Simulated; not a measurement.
# SeYb, PBE with spin-orbit coupling: a self-consistent calculation at fixed positions

Program: an electronic-structure code (development build), plane waves with its own PAW datasets. The cell is a known structure type with other elements put in, then strained and with its atoms displaced. It was generated, and needn't be a real material.

## Input

Lengths are in Å, energies in eV and positions fractional. Keys for the starting density, mixing and convergence are left out.

```yaml
crystal:
  lattice:
    - [0.070967, 2.721791, 2.646159]
    - [2.729625, 0.039009, 2.678117]
    - [2.720747, 2.74487, 0.047887]
  atoms:
    - { symbol: Se, position: [0.484194, 0.488372, 0.506025] }
    - { symbol: Yb, position: [0.968117, 0.011253, 0.003148], spin: 1, spin_axis: [0.70393, 0.71017, 0.01239] }
kpoints:
  mp_grid: { grid: [6, 6, 6], shift: [0.0, 0.5, 0.0] }
magnetization:
  noncollinear: true
  spin_orbit: true
scf:
  occupations: { method: gaussian, width: 0.0285 }
hamiltonian:
  pseudopotentials: { kind: paw_fr }
  xc: pbe
basis:
  ecutwfc: 420
```

## Result

- Free energy: -19283.3578 eV per cell, -9641.6789 eV per atom (its zero depends on the PAW datasets)
- Energy extrapolated to zero smearing: -19283.3575 eV per cell
- Valence electrons: 40
- k-points at the start of the run: 216
- Spin: spinor wavefunctions, with every site's spin moment under 0.01 μB

Electrons near each atom are the smooth valence density's integral over a sphere (radii in Å: Se 1.40, Yb 1.40). The spheres may overlap, only waves up to 11 Å⁻¹ are summed, and the values aren't ionic charges.

| Atom | Electrons |
|---|---|
| Se 1 | 15.50 |
| Yb 2 | 22.40 |

Long-wave Fourier components of the smooth valence density, as its integral over the cell times exp(-iG·r), in electrons:

| h k l | d, Å | Re | Im |
|---|---|---|---|
| 1 1 1 | 3.155 | 5.64 | 0.34 |
| 0 1 0 | 3.096 | 5.58 | -2.01 |
| 0 0 1 | 3.080 | 5.59 | 0.09 |
| 1 0 0 | 3.046 | 5.28 | 2.22 |
| 1 0 1 | 2.713 | 25.4 | 3.40 |
| 0 1 1 | 2.688 | 25.4 | -1.03 |
| 1 1 0 | 2.637 | 24.8 | 3.67 |
| 1 1 2 | 1.932 | 18.8 | 1.75 |
| 1 2 1 | 1.911 | 18.5 | 1.97 |
| 2 1 1 | 1.896 | 17.8 | 5.11 |
| 1 -1 0 | 1.888 | 18.0 | 3.16 |
| 0 1 -1 | 1.886 | 18.3 | 0.25 |
| 1 0 -1 | 1.855 | 17.7 | 3.36 |
| 2 1 2 | 1.648 | 2.77 | 1.44 |

This state isn't known to be the ground state.
